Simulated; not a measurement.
# O4Mn2, HSE06: a self-consistent calculation at fixed positions

Program: an electronic-structure code (development build), plane waves with its own PAW datasets. The cell is a known structure type with other elements put in, at an estimated volume. It was generated, and needn't be a real material.

## Input

Lengths are in Å, energies in eV and positions fractional. Keys for the starting density, mixing and convergence are left out.

```yaml
crystal:
  lattice:
    - [4.535029, 0.0, 0.0]
    - [0.0, 4.535029, 0.0]
    - [0.0, 0.0, 3.121684]
  atoms:
    - { symbol: O, position: [0.307, 0.307, 0.0], spin: 0.0 }
    - { symbol: O, position: [0.193, 0.807, 0.5], spin: 0.0 }
    - { symbol: O, position: [0.693, 0.693, 0.0], spin: 0.0 }
    - { symbol: O, position: [0.807, 0.193, 0.5], spin: 0.0 }
    - { symbol: Mn, position: [0.0, 0.0, 0.0], spin: 4.5 }
    - { symbol: Mn, position: [0.5, 0.5, 0.5], spin: 4.5 }
kpoints:
  mp_grid: { grid: [4, 4, 6], shift: [0, 0, 0] }
magnetization:
  spin_polarized: true
scf:
  occupations: { method: fermi_dirac, width: 0.0176 }
hamiltonian:
  pseudopotentials: { kind: paw }
  xc: hse06
basis:
  ecutwfc: 420
```

## Result

- Free energy: -10063.3547 eV per cell, -1677.2258 eV per atom (its zero depends on the PAW datasets)
- Energy extrapolated to zero smearing: -10063.3547 eV per cell
- Valence electrons: 54
- k-points at the start of the run: 24
- Spin: collinear
- Total spin moment of the cell: about 6.0 μB

Electrons near each atom are the smooth valence density's integral over a sphere (radii in Å: O 0.95, Mn 1.40). The spheres may overlap, only waves up to 11 Å⁻¹ are summed, and the values aren't ionic charges. The spin moments are the program's own, from other spheres that don't overlap.

| Atom | Electrons | Spin moment, μB |
|---|---|---|
| O 1 | 5.66 | -0.13 |
| O 2 | 5.66 | -0.13 |
| O 3 | 5.66 | -0.13 |
| O 4 | 5.66 | -0.13 |
| Mn 5 | 14.87 | 2.90 |
| Mn 6 | 14.87 | 2.90 |

Long-wave Fourier components of the smooth valence density, as its integral over the cell times exp(-iG·r), in electrons:

| h k l | d, Å | Re | Im |
|---|---|---|---|
| 1 1 0 | 3.207 | 23.1 | 0.00 |
| 1 -1 0 | 3.207 | 23.1 | 0.00 |
| 0 1 1 | 2.571 | 12.7 | 0.00 |
| 0 1 -1 | 2.571 | 12.7 | 0.00 |
| 1 0 1 | 2.571 | 12.7 | 0.00 |
| 1 0 -1 | 2.571 | 12.7 | 0.00 |
| 0 2 0 | 2.268 | 6.15 | 0.00 |
| 2 0 0 | 2.268 | 6.15 | 0.00 |
| 1 1 1 | 2.237 | -12.2 | 0.00 |
| 1 1 -1 | 2.237 | -12.2 | 0.00 |
| 1 -1 1 | 2.237 | 12.2 | 0.00 |
| 1 -1 -1 | 2.237 | 12.2 | 0.00 |
| 1 2 0 | 2.028 | 7.53 | 0.00 |
| 1 -2 0 | 2.028 | -7.53 | 0.00 |

This state isn't known to be the ground state.
